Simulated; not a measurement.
# TePdS3Cu3, a composed functional: a self-consistent calculation at fixed positions

Program: an electronic-structure code (development build), plane waves with its own PAW datasets. The cell is a known structure type with other elements put in, then strained and with its atoms displaced. It was generated, and needn't be a real material.

## Input

Lengths are in Å, energies in eV and positions fractional. Keys for the starting density, mixing and convergence are left out.

```yaml
crystal:
  lattice:
    - [3.588254, 2.072623, 3.408999]
    - [-3.606808, 2.094514, 3.415277]
    - [0.009681, -4.151799, 3.402738]
  atoms:
    - { symbol: Te, position: [0.259845, 0.228338, 0.244577] }
    - { symbol: Pd, position: [0.57261, 0.578126, 0.564027] }
    - { symbol: S, position: [0.972041, 0.46391, 0.960273] }
    - { symbol: S, position: [0.990849, 0.945048, 0.470146] }
    - { symbol: S, position: [0.44944, 0.962959, 0.950509] }
    - { symbol: Cu, position: [0.774953, 0.183422, 0.767194] }
    - { symbol: Cu, position: [0.728743, 0.764629, 0.226695] }
    - { symbol: Cu, position: [0.223059, 0.776195, 0.748893] }
kpoints:
  mp_grid: { grid: [4, 4, 4], shift: [0.0, 0.5, 0.0] }
magnetization:
  spin_polarized: false
scf:
  occupations: { method: gaussian, width: 0.0494 }
  lower_state_search: "off"
hamiltonian:
  pseudopotentials: { kind: paw }
  xc: { exchange: r2scan, correlation: pbe }
basis:
  ecutwfc: 500
```

## Result

- Free energy: -36586.7887 eV per cell, -4573.3486 eV per atom (its zero depends on the PAW datasets)
- Energy extrapolated to zero smearing: -36586.7870 eV per cell
- Valence electrons: 109
- k-points at the start of the run: 32
- Spin: not polarised

Electrons near each atom are the smooth valence density's integral over a sphere (radii in Å: Te 1.40, Pd 1.40, S 1.32, Cu 1.40). The spheres may overlap, only waves up to 11 Å⁻¹ are summed, and the values aren't ionic charges.

| Atom | Electrons |
|---|---|
| Te 1 | 14.12 |
| Pd 2 | 17.56 |
| S 3 | 5.40 |
| S 4 | 5.60 |
| S 5 | 5.67 |
| Cu 6 | 18.69 |
| Cu 7 | 18.92 |
| Cu 8 | 19.19 |

Long-wave Fourier components of the smooth valence density, as its integral over the cell times exp(-iG·r), in electrons:

| h k l | d, Å | Re | Im |
|---|---|---|---|
| 0 1 0 | 5.339 | 3.72 | 14.5 |
| 0 0 1 | 5.317 | -5.36 | 12.2 |
| 1 0 0 | 5.312 | -6.76 | 10.7 |
| 1 1 0 | 3.960 | 9.37 | -10.6 |
| 1 0 1 | 3.951 | 10.5 | -0.26 |
| 0 1 1 | 3.949 | 9.92 | -6.08 |
| 0 1 -1 | 3.609 | 7.06 | -7.68 |
| 1 -1 0 | 3.598 | 7.48 | 4.20 |
| 1 0 -1 | 3.590 | 4.98 | -4.67 |
| 1 1 1 | 3.409 | -16.5 | 62.2 |
| 1 -1 1 | 2.985 | -19.0 | -44.7 |
| 1 1 -1 | 2.985 | -13.5 | -47.3 |
| 1 -1 -1 | 2.974 | -14.9 | 47.7 |
| 0 2 0 | 2.670 | -32.7 | -11.2 |

This state isn't known to be the ground state.
